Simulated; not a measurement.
# SrPt6GeTe, PBE: a self-consistent calculation at fixed positions

Program: an electronic-structure code (development build), plane waves with its own PAW datasets. The cell is a known structure type with other elements put in, at an estimated volume. It was generated, and needn't be a real material.

## Input

Lengths are in Å, energies in eV and positions fractional. Keys for the starting density, mixing and convergence are left out.

```yaml
crystal:
  lattice:
    - [2.849665, 4.935765, 0.0]
    - [-2.849665, 4.935765, 0.0]
    - [0.0, 0.0, 6.079927]
  atoms:
    - { symbol: Sr, position: [0.0, 0.0, 0.0] }
    - { symbol: Pt, position: [0.38, 0.625, 0.3111] }
    - { symbol: Pt, position: [0.995, 0.38, 0.3111] }
    - { symbol: Pt, position: [0.625, 0.995, 0.3111] }
    - { symbol: Pt, position: [0.995, 0.625, 0.6889] }
    - { symbol: Pt, position: [0.625, 0.38, 0.6889] }
    - { symbol: Pt, position: [0.38, 0.995, 0.6889] }
    - { symbol: Ge, position: [0.6667, 0.6666, 0.5] }
    - { symbol: Te, position: [0.3333, 0.3334, 0.5] }
kpoints:
  mp_grid: { grid: [4, 4, 3], shift: [0.0, 0.0, 0.5] }
magnetization:
  spin_polarized: false
scf:
  occupations: { method: cold, width: 0.0176 }
  lower_state_search: "off"
hamiltonian:
  pseudopotentials: { kind: paw }
  xc: pbe
basis:
  ecutwfc: 420
```

## Result

- Free energy: -89936.7342 eV per cell, -9992.9705 eV per atom (its zero depends on the PAW datasets)
- Energy extrapolated to zero smearing: -89936.7340 eV per cell
- Valence electrons: 148
- k-points at the start of the run: 17
- Spin: not polarised

Electrons near each atom are the smooth valence density's integral over a sphere (radii in Å: Sr 1.40, Pt 1.40, Ge 1.40, Te 1.40). The spheres may overlap, only waves up to 11 Å⁻¹ are summed, and the values aren't ionic charges.

| Atom | Electrons |
|---|---|
| Sr 1 | 8.28 |
| Pt 2 | 17.70 |
| Pt 3 | 17.70 |
| Pt 4 | 17.70 |
| Pt 5 | 17.70 |
| Pt 6 | 17.70 |
| Pt 7 | 17.70 |
| Ge 8 | 16.56 |
| Te 9 | 17.29 |

Long-wave Fourier components of the smooth valence density, as its integral over the cell times exp(-iG·r), in electrons:

| h k l | d, Å | Re | Im |
|---|---|---|---|
| 0 0 1 | 6.080 | -53.7 | 0.00 |
| 1 1 0 | 4.936 | -18.1 | -0.89 |
| 1 0 0 | 4.936 | -18.1 | 0.89 |
| 0 1 0 | 4.936 | -18.1 | 0.89 |
| 1 1 1 | 3.832 | 21.2 | 0.30 |
| 1 1 -1 | 3.832 | 21.2 | 0.30 |
| 1 0 1 | 3.832 | 21.2 | -0.30 |
| 1 0 -1 | 3.832 | 21.2 | -0.30 |
| 0 1 1 | 3.832 | 21.2 | -0.30 |
| 0 1 -1 | 3.832 | 21.2 | -0.30 |
| 0 0 2 | 3.040 | -23.3 | 0.00 |
| 2 1 0 | 2.850 | -6.33 | 0.00 |
| 1 2 0 | 2.850 | -6.33 | 0.00 |
| 1 -1 0 | 2.850 | -6.33 | 0.00 |

This state isn't known to be the ground state.
